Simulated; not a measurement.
# Tl4Au4Sm4, a composed functional: a self-consistent calculation at fixed positions

Program: an electronic-structure code (development build), plane waves with its own PAW datasets. The cell is a known structure type with other elements put in, at an estimated volume. It was generated, and needn't be a real material.

## Input

Lengths are in Å, energies in eV and positions fractional. Keys for the starting density, mixing and convergence are left out.

```yaml
crystal:
  lattice:
    - [7.636524, 0.0, 0.0]
    - [0.0, 4.833164, 0.0]
    - [0.0, 0.0, 8.282891]
  atoms:
    - { symbol: Tl, position: [0.301, 0.25, 0.41] }
    - { symbol: Tl, position: [0.199, 0.75, 0.91] }
    - { symbol: Tl, position: [0.801, 0.25, 0.09] }
    - { symbol: Tl, position: [0.699, 0.75, 0.59] }
    - { symbol: Au, position: [0.199, 0.25, 0.09] }
    - { symbol: Au, position: [0.301, 0.75, 0.59] }
    - { symbol: Au, position: [0.699, 0.25, 0.41] }
    - { symbol: Au, position: [0.801, 0.75, 0.91] }
    - { symbol: Sm, position: [0.0, 0.25, 0.7] }
    - { symbol: Sm, position: [0.5, 0.75, 0.2] }
    - { symbol: Sm, position: [0.5, 0.25, 0.8] }
    - { symbol: Sm, position: [0.0, 0.75, 0.3] }
kpoints:
  mp_grid: { grid: [3, 4, 2], shift: [0.5, 0.5, 0.0] }
magnetization:
  spin_polarized: false
scf:
  occupations: { method: gaussian, width: 0.0185 }
  lower_state_search: "off"
hamiltonian:
  pseudopotentials: { kind: paw }
  xc: { exchange: rpbe, correlation: lda }
basis:
  ecutwfc: 420
```

## Result

- Free energy: -132538.1211 eV per cell, -11044.8434 eV per atom (its zero depends on the PAW datasets)
- Energy extrapolated to zero smearing: -132538.1177 eV per cell
- Valence electrons: 192
- k-points at the start of the run: 8
- Spin: not polarised

Electrons near each atom are the smooth valence density's integral over a sphere (radii in Å: Tl 1.40, Au 1.40, Sm 1.40). The spheres may overlap, only waves up to 11 Å⁻¹ are summed, and the values aren't ionic charges.

| Atom | Electrons |
|---|---|
| Tl 1 | 11.49 |
| Tl 2 | 11.49 |
| Tl 3 | 11.49 |
| Tl 4 | 11.49 |
| Au 5 | 17.93 |
| Au 6 | 17.93 |
| Au 7 | 17.93 |
| Au 8 | 17.93 |
| Sm 9 | 13.69 |
| Sm 10 | 13.69 |
| Sm 11 | 13.69 |
| Sm 12 | 13.69 |

Long-wave Fourier components of the smooth valence density, as its integral over the cell times exp(-iG·r), in electrons:

| h k l | d, Å | Re | Im |
|---|---|---|---|
| 1 0 1 | 5.614 | 12.9 | 0.00 |
| 1 0 -1 | 5.614 | 12.9 | 0.00 |
| 0 1 1 | 4.175 | -8.66 | 0.00 |
| 0 1 -1 | 4.175 | 8.66 | 0.00 |
| 0 0 2 | 4.141 | 4.42 | 0.00 |
| 2 0 0 | 3.818 | -30.4 | 0.00 |
| 1 1 1 | 3.663 | -17.0 | 0.00 |
| 1 1 -1 | 3.663 | -17.0 | 0.00 |
| 1 -1 1 | 3.663 | 17.0 | 0.00 |
| 1 -1 -1 | 3.663 | 17.0 | 0.00 |
| 1 0 2 | 3.640 | -18.2 | 0.00 |
| 1 0 -2 | 3.640 | 18.2 | 0.00 |
| 2 0 1 | 3.468 | -6.61 | 0.00 |
| 2 0 -1 | 3.468 | 6.61 | 0.00 |

A later search on this cell and these settings reached a state 3.6 meV per atom lower, so the state above isn't the ground state.
